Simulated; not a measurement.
# RbKSe2, a composed functional: a self-consistent calculation at fixed positions

Program: an electronic-structure code (development build), plane waves with its own PAW datasets. The cell is a known structure type with other elements put in, at an estimated volume. It was generated, and needn't be a real material.

## Input

Lengths are in Å, energies in eV and positions fractional. Keys for the starting density, mixing and convergence are left out.

```yaml
crystal:
  lattice:
    - [4.420964, 0.0, 0.0]
    - [-2.210482, 3.828671, 0.0]
    - [-2.210482, 1.27622, 7.958134]
  atoms:
    - { symbol: Rb, position: [0.5, 0.5, 0.5] }
    - { symbol: K, position: [0.0, 0.0, 0.0] }
    - { symbol: Se, position: [0.23852, 0.76148, 0.71556] }
    - { symbol: Se, position: [0.76148, 0.23852, 0.28444] }
kpoints:
  mp_grid: { grid: [5, 5, 3], shift: [0.0, 0.0, 0.0] }
magnetization:
  spin_polarized: false
scf:
  occupations: { method: fermi_dirac, width: 0.0697 }
  lower_state_search: "off"
hamiltonian:
  pseudopotentials: { kind: paw }
  xc: { exchange: { rpw86: 0.28, slater: 0.72 }, correlation: lyp }
basis:
  ecutwfc: 420
```

## Result

- Free energy: -15456.0999 eV per cell, -3864.0250 eV per atom (its zero depends on the PAW datasets)
- Energy extrapolated to zero smearing: -15456.0457 eV per cell
- Valence electrons: 50
- k-points at the start of the run: 24
- Spin: not polarised

Electrons near each atom are the smooth valence density's integral over a sphere (radii in Å: Rb 1.40, K 1.40, Se 1.40). The spheres may overlap, only waves up to 11 Å⁻¹ are summed, and the values aren't ionic charges.

| Atom | Electrons |
|---|---|
| Rb 1 | 7.59 |
| K 2 | 7.82 |
| Se 3 | 14.80 |
| Se 4 | 14.80 |

Long-wave Fourier components of the smooth valence density, as its integral over the cell times exp(-iG·r), in electrons:

| h k l | d, Å | Re | Im |
|---|---|---|---|
| 0 0 1 | 7.958 | -6.32 | 0.00 |
| 0 0 2 | 3.979 | -11.3 | 0.00 |
| 1 0 0 | 3.780 | 2.46 | 0.00 |
| 1 -1 -1 | 3.780 | 2.46 | 0.00 |
| 0 1 0 | 3.780 | 2.46 | 0.00 |
| 1 0 -1 | 3.646 | -13.0 | 0.00 |
| 1 -1 0 | 3.646 | -13.0 | 0.00 |
| 0 1 1 | 3.646 | -13.0 | 0.00 |
| 1 0 1 | 3.223 | 31.7 | 0.00 |
| 1 -1 -2 | 3.223 | 31.7 | 0.00 |
| 0 1 -1 | 3.223 | 31.7 | 0.00 |
| 1 0 -2 | 2.987 | 8.50 | 0.00 |
| 1 -1 1 | 2.987 | 8.50 | 0.00 |
| 0 1 2 | 2.987 | 8.50 | 0.00 |

This state isn't known to be the ground state.
